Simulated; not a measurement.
# PtCoF6, PBE: a self-consistent calculation at fixed positions

Program: an electronic-structure code (development build), plane waves with its own PAW datasets. The cell is strained, with displaced atoms. It was generated, and needn't be a real material.

## Input

Lengths are in Å, energies in eV and positions fractional. Keys for the starting density, mixing and convergence are left out.

```yaml
crystal:
  lattice:
    - [4.962742, -0.002145, -0.041957]
    - [-2.483229, 4.31234, 0.011514]
    - [-0.03739, -2.884237, 4.575395]
  atoms:
    - { symbol: Pt, position: [0.00591, 0.04239, 0.012946] }
    - { symbol: Co, position: [0.459418, 0.938655, 0.53416] }
    - { symbol: F, position: [0.267111, 0.917662, 0.734979] }
    - { symbol: F, position: [0.894273, 0.132727, 0.754889] }
    - { symbol: F, position: [0.694088, 0.523931, 0.78279] }
    - { symbol: F, position: [0.750797, 0.119899, 0.270681] }
    - { symbol: F, position: [0.184651, 0.876036, 0.268827] }
    - { symbol: F, position: [0.320608, 0.44096, 0.218721] }
kpoints:
  mp_grid: { grid: [5, 5, 4], shift: [0.0, 0.0, 0.5] }
magnetization:
  spin_polarized: false
scf:
  occupations: { method: fermi_dirac }
  lower_state_search: "off"
hamiltonian:
  pseudopotentials: { kind: paw }
  xc: pbe
basis:
  ecutwfc: 420
```

## Result

- Free energy: -22486.3099 eV per cell, -2810.7887 eV per atom (its zero depends on the PAW datasets)
- Energy extrapolated to zero smearing: -22486.2098 eV per cell
- Valence electrons: 77
- k-points at the start of the run: 50
- Spin: not polarised

Electrons near each atom are the smooth valence density's integral over a sphere (radii in Å: Pt 1.40, Co 1.39, F 0.96). The spheres may overlap, only waves up to 11 Å⁻¹ are summed, and the values aren't ionic charges.

| Atom | Electrons |
|---|---|
| Pt 1 | 18.86 |
| Co 2 | 19.05 |
| F 3 | 7.11 |
| F 4 | 6.82 |
| F 5 | 6.77 |
| F 6 | 6.71 |
| F 7 | 6.72 |
| F 8 | 7.20 |

Long-wave Fourier components of the smooth valence density, as the integral over the cell of the density times exp(-iG·r), in electrons:

| h k l | d, Å | Re | Im |
|---|---|---|---|
| 0 0 1 | 4.569 | 0.28 | 1.99 |
| 1 -1 0 | 4.120 | -3.22 | 3.44 |
| 0 1 -1 | 4.118 | -1.00 | -11.1 |
| 1 0 0 | 4.082 | 1.53 | -5.48 |
| 1 0 -1 | 3.670 | 31.4 | 5.22 |
| 0 1 0 | 3.642 | 30.5 | -0.72 |
| 1 -1 1 | 3.624 | 34.0 | -0.53 |
| 1 -1 -1 | 2.697 | 17.2 | 2.88 |
| 0 1 -2 | 2.688 | 12.0 | 8.77 |
| 1 0 1 | 2.658 | 13.4 | 1.76 |
| 1 -2 1 | 2.488 | 7.66 | -0.05 |
| 1 1 -1 | 2.486 | -1.08 | 7.14 |
| 2 -1 0 | 2.481 | 9.74 | 5.94 |
| 1 0 -2 | 2.329 | 2.60 | -5.53 |

This state isn't known to be the ground state. Spin polarisation was switched off, and a magnetic state may lie much lower.
